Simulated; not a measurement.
# NiPbHo2, r2SCAN: a self-consistent calculation at fixed positions

Program: an electronic-structure code (development build), plane waves with its own PAW datasets. The cell is a slab in vacuum. It was generated, and needn't be a real material.

## Input

Lengths are in Å, energies in eV and positions fractional. Keys for the starting density, mixing and convergence are left out.

```yaml
crystal:
  lattice:
    - [5.309318, 0.0, 0.0]
    - [2.661256, 4.597226, 0.0]
    - [0.0, 0.0, 13.645636]
  atoms:
    - { symbol: Ni, position: [0.290338, 0.280089, 0.28137] }
    - { symbol: Pb, position: [0.630198, 0.612365, 0.117962] }
    - { symbol: Ho, position: [0.305966, 0.291861, 0.044035] }
    - { symbol: Ho, position: [0.9614, 0.960681, 0.200514] }
kpoints:
  mp_grid: { grid: [4, 4, 1], shift: [0.0, 0.0, 0.0] }
magnetization:
  spin_polarized: true
scf:
  occupations: { method: fermi_dirac }
hamiltonian:
  pseudopotentials: { kind: paw }
  xc: r2scan
basis:
  ecutwfc: 500
```

## Result

- Free energy: -40428.0492 eV per cell, -10107.0123 eV per atom (its zero depends on the PAW datasets)
- Energy extrapolated to zero smearing: -40427.9569 eV per cell
- Valence electrons: 74
- k-points at the start of the run: 10
- Spin: collinear
- Total spin moment of the cell: about -1.1 μB

Electrons near each atom are the smooth valence density's integral over a sphere (radii in Å: Ni 1.38, Pb 1.40, Ho 1.40). The spheres may overlap, only waves up to 11 Å⁻¹ are summed, and the values aren't ionic charges. The spin moments are the program's own, from other spheres that don't overlap.

| Atom | Electrons | Spin moment, μB |
|---|---|---|
| Ni 1 | 17.04 | -1.02 |
| Pb 2 | 12.20 | -0.04 |
| Ho 3 | 18.78 | 3.45 |
| Ho 4 | 18.75 | -3.51 |

Long-wave Fourier components of the smooth valence density, as the integral over the cell of the density times exp(-iG·r), in electrons:

| h k l | d, Å | Re | Im |
|---|---|---|---|
| 0 0 1 | 13.646 | 32.4 | -51.6 |
| 0 0 2 | 6.823 | -13.8 | -26.8 |
| 1 1 0 | 4.601 | -12.7 | 13.6 |
| 0 1 0 | 4.597 | 0.79 | -20.6 |
| 1 0 0 | 4.595 | -0.78 | -19.2 |
| 0 0 3 | 4.548 | 0.15 | 2.25 |
| 1 1 1 | 4.360 | 4.30 | 6.08 |
| 1 1 -1 | 4.360 | -14.8 | -0.90 |
| 0 1 1 | 4.357 | -15.5 | -11.8 |
| 0 1 -1 | 4.357 | 6.78 | -0.29 |
| 1 0 1 | 4.355 | -15.3 | -9.97 |
| 1 0 -1 | 4.355 | 5.41 | -0.08 |
| 1 1 2 | 3.814 | -11.8 | -12.0 |
| 1 1 -2 | 3.814 | -6.58 | 1.75 |

A later search on this cell and these settings reached a state 2.2 meV per atom lower, so the state above isn't the ground state. An open f shell has many self-consistent states, and a run often ends in a higher one.
